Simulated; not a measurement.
# Au, r2SCAN: a self-consistent calculation at fixed positions

Program: an electronic-structure code (development build), plane waves with its own PAW datasets. The cell is a known structure type with other elements put in, then strained and with its atoms displaced. It was generated, and needn't be a real material.

## Input

Lengths are in Å, energies in eV and positions fractional. Keys for the starting density, mixing and convergence are left out.

```yaml
crystal:
  lattice:
    - [-0.002309, 2.112452, 2.136045]
    - [2.103867, 0.016691, 2.117045]
    - [2.098413, 2.087998, 0.022145]
  atoms:
    - { symbol: Au, position: [0.888661, 0.025933, 0.991487] }
kpoints:
  mp_grid: { grid: [7, 7, 7], shift: [0.5, 0.0, 0.5] }
magnetization:
  spin_polarized: false
scf:
  occupations: { method: fermi_dirac }
  lower_state_search: "off"
hamiltonian:
  pseudopotentials: { kind: paw }
  xc: r2scan
basis:
  ecutwfc: 500
```

## Result

- Free energy: -13163.4613 eV per cell, -13163.4613 eV per atom (its zero depends on the PAW datasets)
- Energy extrapolated to zero smearing: -13163.4535 eV per cell
- Valence electrons: 19
- k-points at the start of the run: 172
- Spin: not polarised

Electrons near each atom are the smooth valence density's integral over a sphere (radii in Å: Au 1.40). The spheres may overlap, only waves up to 11 Å⁻¹ are summed, and the values aren't ionic charges.

| Atom | Electrons |
|---|---|
| Au 1 | 17.78 |

Long-wave Fourier components of the smooth valence density, as its integral over the cell times exp(-iG·r), in electrons:

| h k l | d, Å | Re | Im |
|---|---|---|---|
| 1 0 0 | 2.446 | 7.24 | 6.10 |
| 1 1 1 | 2.442 | 7.85 | 5.26 |
| 0 1 0 | 2.417 | 9.21 | -1.51 |
| 0 0 1 | 2.408 | 9.28 | 0.50 |
| 1 1 0 | 2.115 | 6.67 | 3.97 |
| 0 1 1 | 2.102 | 7.65 | -0.84 |
| 1 0 1 | 2.092 | 5.57 | 5.22 |
| 2 1 1 | 1.502 | 1.06 | 3.66 |
| 1 2 1 | 1.492 | 3.41 | 1.55 |
| 1 0 -1 | 1.490 | 2.98 | 2.24 |
| 1 -1 0 | 1.486 | 2.40 | 2.81 |
| 1 1 2 | 1.480 | 2.92 | 2.19 |
| 0 1 -1 | 1.473 | 3.52 | -0.78 |
| 2 2 1 | 1.280 | 0.96 | 2.02 |

This state isn't known to be the ground state.
